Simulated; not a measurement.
# FeO3Ge, PBE: a self-consistent calculation at fixed positions

Program: an electronic-structure code (development build), plane waves with its own PAW datasets. The system is an isolated atom, molecule or cluster in a periodic box.

## Input

Lengths are in Å, energies in eV and positions fractional. Keys for the starting density, mixing and convergence are left out.

```yaml
crystal:
  lattice:
    - [15.784243, 0.0, 0.0]
    - [0.0, 15.784243, 0.0]
    - [0.0, 0.0, 15.784243]
  atoms:
    - { symbol: Fe, position: [0.5, 0.5, 0.5] }
    - { symbol: O, position: [0.628612327, 0.501725659, 0.501725659] }
    - { symbol: Ge, position: [0.690330002, 0.563443334, 0.563443334] }
    - { symbol: O, position: [0.628612327, 0.625161009, 0.625161009] }
    - { symbol: O, position: [0.752047677, 0.625161009, 0.501725659] }
kpoints:
  mp_grid: { grid: [1, 1, 1], shift: [0.0, 0.0, 0.0] }
magnetization:
  spin_polarized: false
scf:
  occupations: { method: methfessel_paxton, width: 0.1522 }
  lower_state_search: "off"
hamiltonian:
  pseudopotentials: { kind: paw }
  xc: pbe
basis:
  ecutwfc: 420
```

## Result

- Free energy: -10465.2794 eV per cell, -2093.0559 eV per atom (its zero depends on the PAW datasets)
- Energy extrapolated to zero smearing: -10465.2482 eV per cell
- Valence electrons: 48
- k-points at the start of the run: 1
- Spin: not polarised

Electrons near each atom are the smooth valence density's integral over a sphere (radii in Å: Fe 1.40, O 0.95, Ge 1.40). The spheres may overlap, only waves up to 11 Å⁻¹ are summed, and the values aren't ionic charges.

| Atom | Electrons |
|---|---|
| Fe 1 | 14.88 |
| O 2 | 5.65 |
| Ge 3 | 14.94 |
| O 4 | 5.55 |
| O 5 | 5.54 |

Long-wave Fourier components of the smooth valence density, as its integral over the cell times exp(-iG·r), in electrons:

| h k l | d, Å | Re | Im |
|---|---|---|---|
| 0 0 1 | 15.784 | -44.4 | 9.71 |
| 0 1 0 | 15.784 | -42.6 | 14.1 |
| 1 0 0 | 15.784 | -28.7 | 27.7 |
| 0 1 1 | 11.161 | 34.6 | -20.1 |
| 0 1 -1 | 11.161 | 44.9 | -4.37 |
| 1 0 1 | 11.161 | 18.7 | -30.0 |
| 1 0 -1 | 11.161 | 34.6 | -20.1 |
| 1 1 0 | 11.161 | 14.4 | -28.1 |
| 1 -1 0 | 11.161 | 39.0 | -18.3 |
| 1 1 1 | 9.113 | -4.88 | 24.6 |
| 1 1 -1 | 9.113 | -23.6 | 25.1 |
| 1 -1 1 | 9.113 | -32.3 | 25.3 |
| 1 -1 -1 | 9.113 | -39.6 | 9.38 |
| 0 0 2 | 7.892 | 35.5 | -15.3 |

This state isn't known to be the ground state.
